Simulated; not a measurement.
# As8Co2, LDA: a self-consistent calculation at fixed positions

Program: an electronic-structure code (development build), plane waves with its own PAW datasets. The cell is a known structure type with other elements put in, at an estimated volume. It was generated, and needn't be a real material.

## Input

Lengths are in Å, energies in eV and positions fractional. Keys for the starting density, mixing and convergence are left out.

```yaml
crystal:
  lattice:
    - [5.366968, 0.0, 0.0]
    - [0.0, 5.30541, 0.0]
    - [-1.182308, 0.0, 7.762697]
  atoms:
    - { symbol: As, position: [0.7481, 0.2928, 0.7461] }
    - { symbol: As, position: [0.2519, 0.7928, 0.7539] }
    - { symbol: As, position: [0.2519, 0.7072, 0.2539] }
    - { symbol: As, position: [0.7481, 0.2072, 0.2461] }
    - { symbol: As, position: [0.6036, 0.8904, 0.4013] }
    - { symbol: As, position: [0.3964, 0.3904, 0.0987] }
    - { symbol: As, position: [0.3964, 0.1096, 0.5987] }
    - { symbol: As, position: [0.6036, 0.6096, 0.9013] }
    - { symbol: Co, position: [0.0, 0.0, 0.0] }
    - { symbol: Co, position: [0.0, 0.5, 0.5] }
kpoints:
  mp_grid: { grid: [4, 4, 3], shift: [0.0, 0.5, 0.5] }
magnetization:
  spin_polarized: false
scf:
  occupations: { method: fermi_dirac, width: 0.0603 }
  lower_state_search: "off"
hamiltonian:
  pseudopotentials: { kind: paw }
  xc: lda
basis:
  ecutwfc: 420
```

## Result

- Free energy: -48309.6267 eV per cell, -4830.9627 eV per atom (its zero depends on the PAW datasets)
- Energy extrapolated to zero smearing: -48309.5787 eV per cell
- Valence electrons: 154
- k-points at the start of the run: 14
- Spin: not polarised

Electrons near each atom are the smooth valence density's integral over a sphere (radii in Å: As 1.40, Co 1.39). The spheres may overlap, only waves up to 11 Å⁻¹ are summed, and the values aren't ionic charges.

| Atom | Electrons |
|---|---|
| As 1 | 14.24 |
| As 2 | 14.24 |
| As 3 | 14.24 |
| As 4 | 14.24 |
| As 5 | 14.34 |
| As 6 | 14.34 |
| As 7 | 14.34 |
| As 8 | 14.34 |
| Co 9 | 16.12 |
| Co 10 | 16.12 |

Long-wave Fourier components of the smooth valence density, as its integral over the cell times exp(-iG·r), in electrons:

| h k l | d, Å | Re | Im |
|---|---|---|---|
| 1 0 0 | 5.306 | -11.0 | 0.00 |
| 0 1 1 | 4.380 | -0.88 | 0.00 |
| 0 1 -1 | 4.380 | -0.88 | 0.00 |
| 0 0 2 | 3.881 | -3.03 | 0.00 |
| 1 1 0 | 3.752 | 26.3 | 0.00 |
| 1 -1 0 | 3.752 | -26.3 | 0.00 |
| 1 1 -1 | 3.528 | 25.4 | 0.00 |
| 1 -1 -1 | 3.528 | 25.4 | 0.00 |
| 1 0 -2 | 3.385 | 38.5 | 0.00 |
| 1 1 1 | 3.245 | 69.8 | 0.00 |
| 1 -1 1 | 3.245 | 69.8 | 0.00 |
| 0 1 2 | 3.133 | -26.7 | 0.00 |
| 0 1 -2 | 3.133 | 26.7 | 0.00 |
| 1 0 2 | 2.929 | -5.67 | 0.00 |

This state isn't known to be the ground state.
